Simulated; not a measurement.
# O3H2, HSE06: a self-consistent calculation at fixed positions

Program: an electronic-structure code (development build), plane waves with its own PAW datasets. The system is an isolated atom, molecule or cluster in a periodic box.

## Input

Lengths are in Å, energies in eV and positions fractional. Keys for the starting density, mixing and convergence are left out.

```yaml
crystal:
  lattice:
    - [14.38326, 0.0, 0.0]
    - [0.0, 14.38326, 0.0]
    - [0.0, 0.0, 14.38326]
  atoms:
    - { symbol: O, position: [0.5, 0.5, 0.5] }
    - { symbol: O, position: [0.5, 0.5, 0.595230776] }
    - { symbol: H, position: [0.5, 0.561182236, 0.623736136] }
    - { symbol: O, position: [0.5, 0.5, 0.404769224] }
    - { symbol: H, position: [0.5, 0.561182236, 0.376263864] }
kpoints:
  mp_grid: { grid: [1, 1, 1], shift: [0, 0, 0] }
magnetization:
  spin_polarized: false
scf:
  occupations: { method: fermi_dirac }
hamiltonian:
  pseudopotentials: { kind: paw }
  xc: hse06
basis:
  ecutwfc: 420
```

## Result

- Free energy: -1721.6473 eV per cell, -344.3295 eV per atom (its zero depends on the PAW datasets)
- Valence electrons: 20
- k-points at the start of the run: 1
- Spin: not polarised

Electrons near each atom are the smooth valence density's integral over a sphere (radii in Å: O 0.95, H 0.66). The spheres may overlap, only waves up to 11 Å⁻¹ are summed, and the values aren't ionic charges.

| Atom | Electrons |
|---|---|
| O 1 | 6.05 |
| O 2 | 5.85 |
| H 3 | 1.05 |
| O 4 | 5.85 |
| H 5 | 1.05 |

Long-wave Fourier components of the smooth valence density, as its integral over the cell times exp(-iG·r), in electrons:

| h k l | d, Å | Re | Im |
|---|---|---|---|
| 0 0 1 | 14.383 | -17.2 | 0.00 |
| 0 1 0 | 14.383 | -19.6 | 0.46 |
| 1 0 0 | 14.383 | -19.6 | 0.00 |
| 0 1 1 | 10.171 | 16.8 | -0.32 |
| 0 1 -1 | 10.171 | 16.8 | -0.32 |
| 1 0 1 | 10.171 | 16.9 | 0.00 |
| 1 0 -1 | 10.171 | 16.9 | 0.00 |
| 1 1 0 | 10.171 | 19.2 | -0.46 |
| 1 -1 0 | 10.171 | 19.2 | 0.46 |
| 1 1 1 | 8.304 | -16.5 | 0.32 |
| 1 1 -1 | 8.304 | -16.5 | 0.32 |
| 1 -1 1 | 8.304 | -16.5 | -0.32 |
| 1 -1 -1 | 8.304 | -16.5 | -0.32 |
| 0 0 2 | 7.192 | 10.1 | 0.00 |

This state isn't known to be the ground state.
